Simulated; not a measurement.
# In2HgF4, Hartree-Fock: a self-consistent calculation at fixed positions

Program: an electronic-structure code (development build), plane waves with its own PAW datasets. The cell is a known structure type with other elements put in, at an estimated volume. It was generated, and needn't be a real material.

## Input

Lengths are in Å, energies in eV and positions fractional. Keys for the starting density, mixing and convergence are left out.

```yaml
crystal:
  lattice:
    - [0.0, 5.173831, 0.0]
    - [5.173831, 0.0, 0.0]
    - [2.586916, 2.586916, -5.172995]
  atoms:
    - { symbol: In, position: [0.75, 0.25, 0.5] }
    - { symbol: Hg, position: [0.0, 0.0, 0.0] }
    - { symbol: F, position: [0.365, 0.405, 0.73] }
    - { symbol: F, position: [0.595, 0.095, 0.27] }
    - { symbol: F, position: [0.905, 0.865, 0.73] }
    - { symbol: F, position: [0.135, 0.635, 0.27] }
    - { symbol: In, position: [0.5, 0.5, 0.0] }
kpoints:
  mp_grid: { grid: [2, 2, 2], shift: [0, 0, 0] }
magnetization:
  spin_polarized: false
scf:
  occupations: { method: fermi_dirac, width: 0.0558 }
hamiltonian:
  pseudopotentials: { kind: paw }
  xc: hf
basis:
  ecutwfc: 420
```

## Result

The hybrid ran on the mesh above. Its free energy and density were then corrected to a 4×4×4 mesh, by adding the change that a PBE run showed between the two meshes.

- Free energy: -27955.9758 eV per cell, -3993.7108 eV per atom (its zero depends on the PAW datasets)
- Valence electrons: 74
- k-points at the start of the run: 4
- Spin: not polarised

Electrons near each atom are the smooth valence density's integral over a sphere (radii in Å: In 1.40, Hg 1.40, F 0.96). The spheres may overlap, only waves up to 11 Å⁻¹ are summed, and the values aren't ionic charges.

| Atom | Electrons |
|---|---|
| In 1 | 11.24 |
| Hg 2 | 18.21 |
| F 3 | 6.82 |
| F 4 | 6.82 |
| F 5 | 6.82 |
| F 6 | 6.82 |
| In 7 | 11.26 |

Long-wave Fourier components of the smooth valence density, as its integral over the cell times exp(-iG·r), in electrons:

| h k l | d, Å | Re | Im |
|---|---|---|---|
| 0 0 1 | 5.173 | 13.1 | 0.00 |
| 0 1 0 | 4.628 | 6.00 | -7.35 |
| 0 1 1 | 4.628 | 6.00 | 7.35 |
| 1 0 0 | 4.628 | 6.00 | 7.35 |
| 1 0 1 | 4.628 | 6.00 | -7.35 |
| 1 1 1 | 3.659 | 13.8 | 0.00 |
| 1 -1 0 | 3.659 | 13.8 | 0.00 |
| 1 1 0 | 2.987 | 27.6 | 21.8 |
| 1 1 2 | 2.987 | 27.6 | -21.8 |
| 1 -1 1 | 2.987 | 27.6 | 21.8 |
| 1 -1 -1 | 2.987 | 27.6 | -21.8 |
| 0 1 2 | 2.870 | 4.77 | -8.74 |
| 0 1 -1 | 2.870 | 4.77 | 8.74 |
| 1 0 2 | 2.870 | 4.77 | 8.74 |

This state isn't known to be the ground state.
